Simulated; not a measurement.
# Tl2Sn2, PBE0: a self-consistent calculation at fixed positions

Program: an electronic-structure code (development build), plane waves with its own PAW datasets. The cell matches entry 1539744 of the Crystallography Open Database, at 0.977 times its volume per atom.

## Input

Lengths are in Å, energies in eV and positions fractional. Keys for the starting density, mixing and convergence are left out.

```yaml
crystal:
  lattice:
    - [5.073059, 0.0, 0.0]
    - [0.0, 5.073059, 0.0]
    - [0.0, 0.0, 4.341673]
  atoms:
    - { symbol: Tl, position: [0.5, 0.5, 0.0] }
    - { symbol: Sn, position: [0.0, 0.5, 0.5] }
    - { symbol: Sn, position: [0.5, 0.0, 0.5] }
    - { symbol: Tl, position: [0.0, 0.0, 0.0] }
kpoints:
  mp_grid: { grid: [2, 2, 3], shift: [0, 0, 0] }
magnetization:
  spin_polarized: false
scf:
  occupations: { method: gaussian, width: 0.0552 }
hamiltonian:
  pseudopotentials: { kind: paw }
  xc: pbe0
basis:
  ecutwfc: 420
```

## Result

The hybrid ran on the mesh above. Its free energy and density were then corrected to a 4×4×4 mesh, by adding the change that a PBE run showed between the two meshes.

- Free energy: -34944.0472 eV per cell, -8736.0118 eV per atom (its zero depends on the PAW datasets)
- Valence electrons: 54
- k-points at the start of the run: 6
- Spin: not polarised

Electrons near each atom are the smooth valence density's integral over a sphere (radii in Å: Tl 1.40, Sn 1.40). The spheres may overlap, only waves up to 11 Å⁻¹ are summed, and the values aren't ionic charges.

| Atom | Electrons |
|---|---|
| Tl 1 | 11.26 |
| Sn 2 | 12.07 |
| Sn 3 | 12.07 |
| Tl 4 | 11.26 |

Long-wave Fourier components of the smooth valence density, as its integral over the cell times exp(-iG·r), in electrons:

| h k l | d, Å | Re | Im |
|---|---|---|---|
| 0 0 1 | 4.342 | -2.16 | 0.00 |
| 1 1 0 | 3.587 | -2.26 | 0.00 |
| 1 -1 0 | 3.587 | -2.26 | 0.00 |
| 1 1 1 | 2.765 | 27.6 | 0.00 |
| 1 1 -1 | 2.765 | 27.6 | 0.00 |
| 1 -1 1 | 2.765 | 27.6 | 0.00 |
| 1 -1 -1 | 2.765 | 27.6 | 0.00 |
| 0 2 0 | 2.537 | 25.1 | 0.00 |
| 2 0 0 | 2.537 | 25.1 | 0.00 |
| 0 2 1 | 2.190 | -2.71 | 0.00 |
| 0 2 -1 | 2.190 | -2.71 | 0.00 |
| 2 0 1 | 2.190 | -2.71 | 0.00 |
| 2 0 -1 | 2.190 | -2.71 | 0.00 |
| 0 0 2 | 2.171 | 20.4 | 0.00 |

This state isn't known to be the ground state.
